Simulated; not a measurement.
# WBr6Fe2, r2SCAN: a self-consistent calculation at fixed positions

Program: an electronic-structure code (development build), plane waves with its own PAW datasets. The cell is a slab in vacuum. It was generated, and needn't be a real material.

## Input

Lengths are in Å, energies in eV and positions fractional. Keys for the starting density, mixing and convergence are left out.

```yaml
crystal:
  lattice:
    - [7.118149, 0.0, 0.0]
    - [-3.487569, -6.067842, 0.0]
    - [0.0, 0.0, 18.586122]
  atoms:
    - { symbol: W, position: [0.167017, 0.845078, 0.158125] }
    - { symbol: Br, position: [0.963396, 0.447538, 0.234988] }
    - { symbol: Br, position: [0.493264, 0.962249, 0.240592] }
    - { symbol: Br, position: [0.367368, 0.183076, 0.070791] }
    - { symbol: Br, position: [0.882024, 0.694632, 0.080099] }
    - { symbol: Br, position: [0.347684, 0.670676, 0.079947] }
    - { symbol: Br, position: [0.979595, 0.969706, 0.240315] }
    - { symbol: Fe, position: [0.515831, 0.481736, 0.228804] }
    - { symbol: Fe, position: [0.819957, 0.156109, 0.083967] }
kpoints:
  mp_grid: { grid: [3, 3, 1], shift: [0.5, 0.0, 0.0] }
magnetization:
  spin_polarized: false
scf:
  occupations: { method: fermi_dirac }
  lower_state_search: "off"
hamiltonian:
  pseudopotentials: { kind: paw }
  xc: r2scan
basis:
  ecutwfc: 500
```

## Result

- Free energy: -36116.9804 eV per cell, -4012.9978 eV per atom (its zero depends on the PAW datasets)
- Energy extrapolated to zero smearing: -36116.6651 eV per cell
- Valence electrons: 88
- k-points at the start of the run: 5
- Spin: not polarised

Electrons near each atom are the smooth valence density's integral over a sphere (radii in Å: W 1.40, Br 1.40, Fe 1.40). The spheres may overlap, only waves up to 11 Å⁻¹ are summed, and the values aren't ionic charges.

| Atom | Electrons |
|---|---|
| W 1 | 12.33 |
| Br 2 | 6.02 |
| Br 3 | 6.10 |
| Br 4 | 6.05 |
| Br 5 | 6.26 |
| Br 6 | 6.08 |
| Br 7 | 6.13 |
| Fe 8 | 14.65 |
| Fe 9 | 14.66 |

Long-wave Fourier components of the smooth valence density, as its integral over the cell times exp(-iG·r), in electrons:

| h k l | d, Å | Re | Im |
|---|---|---|---|
| 0 0 1 | 18.586 | 42.8 | -65.1 |
| 0 0 2 | 9.293 | -20.5 | -47.5 |
| 0 0 3 | 6.195 | -19.0 | -3.24 |
| 1 0 0 | 6.171 | 0.17 | 1.01 |
| 1 -1 0 | 6.108 | -2.20 | -5.23 |
| 0 1 0 | 6.068 | 3.64 | 1.75 |
| 1 0 1 | 5.857 | 3.47 | 3.58 |
| 1 0 -1 | 5.857 | 5.07 | -0.47 |
| 1 -1 1 | 5.803 | -12.4 | -1.27 |
| 1 -1 -1 | 5.803 | 0.43 | 1.13 |
| 0 1 1 | 5.768 | 10.2 | -0.79 |
| 0 1 -1 | 5.768 | 3.08 | -1.33 |
| 1 0 2 | 5.141 | 6.65 | -1.20 |
| 1 0 -2 | 5.141 | 7.86 | 9.37 |

This state isn't known to be the ground state.
